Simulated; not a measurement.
# Rb4Tl2O8Li2, PBE: a self-consistent calculation at fixed positions

Program: an electronic-structure code (development build), plane waves with its own PAW datasets. The cell is a known structure type with other elements put in, at an estimated volume. It was generated, and needn't be a real material.

## Input

Lengths are in Å, energies in eV and positions fractional. Keys for the starting density, mixing and convergence are left out.

```yaml
crystal:
  lattice:
    - [6.00807, 0.0, 0.0]
    - [3.004035, -6.043679, 0.0]
    - [0.0, 0.0, -8.178655]
  atoms:
    - { symbol: Rb, position: [0.3959, 0.2082, 0.0] }
    - { symbol: Rb, position: [0.6041, 0.7918, 0.5] }
    - { symbol: Tl, position: [0.3104, 0.3792, 0.5551] }
    - { symbol: Tl, position: [0.6896, 0.6208, 0.0551] }
    - { symbol: O, position: [0.1679, 0.6642, 0.5228] }
    - { symbol: O, position: [0.8321, 0.3358, 0.0228] }
    - { symbol: Rb, position: [0.9422, 0.1156, 0.3465] }
    - { symbol: Rb, position: [0.0578, 0.8844, 0.8465] }
    - { symbol: O, position: [0.3682, 0.2636, 0.3581] }
    - { symbol: O, position: [0.6318, 0.7364, 0.8581] }
    - { symbol: Li, position: [0.7935, 0.413, 0.7676] }
    - { symbol: Li, position: [0.2065, 0.587, 0.2676] }
    - { symbol: O, position: [0.1182, 0.2922, 0.6604] }
    - { symbol: O, position: [0.8818, 0.7078, 0.1604] }
    - { symbol: O, position: [0.5896, 0.2922, 0.6604] }
    - { symbol: O, position: [0.4104, 0.7078, 0.1604] }
kpoints:
  mp_grid: { grid: [4, 3, 3], shift: [0.0, 0.0, 0.0] }
magnetization:
  spin_polarized: false
scf:
  occupations: { method: gaussian, width: 0.0403 }
  lower_state_search: "off"
hamiltonian:
  pseudopotentials: { kind: paw }
  xc: pbe
basis:
  ecutwfc: 420
```

## Result

- Free energy: -40885.3008 eV per cell, -2555.3313 eV per atom (its zero depends on the PAW datasets)
- Energy extrapolated to zero smearing: -40885.2888 eV per cell
- Valence electrons: 116
- k-points at the start of the run: 14
- Spin: not polarised

Electrons near each atom are the smooth valence density's integral over a sphere (radii in Å: Rb 1.40, Tl 1.40, O 0.95, Li 1.40). The spheres may overlap, only waves up to 11 Å⁻¹ are summed, and the values aren't ionic charges.

| Atom | Electrons |
|---|---|
| Rb 1 | 7.46 |
| Rb 2 | 7.46 |
| Tl 3 | 13.85 |
| Tl 4 | 13.85 |
| O 5 | 5.78 |
| O 6 | 5.78 |
| Rb 7 | 7.45 |
| Rb 8 | 7.45 |
| O 9 | 5.76 |
| O 10 | 5.76 |
| Li 11 | 3.39 |
| Li 12 | 3.39 |
| O 13 | 5.78 |
| O 14 | 5.78 |
| O 15 | 5.78 |
| O 16 | 5.78 |

Long-wave Fourier components of the smooth valence density, as its integral over the cell times exp(-iG·r), in electrons:

| h k l | d, Å | Re | Im |
|---|---|---|---|
| 0 1 0 | 6.044 | -18.2 | 0.00 |
| 1 0 0 | 5.380 | -7.59 | 0.00 |
| 1 1 0 | 5.380 | -7.59 | 0.00 |
| 0 1 1 | 4.861 | 8.14 | 13.7 |
| 0 1 -1 | 4.861 | -8.14 | 13.7 |
| 1 0 1 | 4.495 | 1.42 | 22.1 |
| 1 0 -1 | 4.495 | -1.42 | 22.1 |
| 1 1 1 | 4.495 | -1.42 | -22.1 |
| 1 1 -1 | 4.495 | 1.42 | -22.1 |
| 0 0 2 | 4.089 | 15.3 | -11.3 |
| 0 1 2 | 3.387 | -7.62 | 18.3 |
| 0 1 -2 | 3.387 | -7.62 | -18.3 |
| 1 2 0 | 3.346 | 18.3 | 0.00 |
| 1 -1 0 | 3.346 | 18.3 | 0.00 |

This state isn't known to be the ground state.
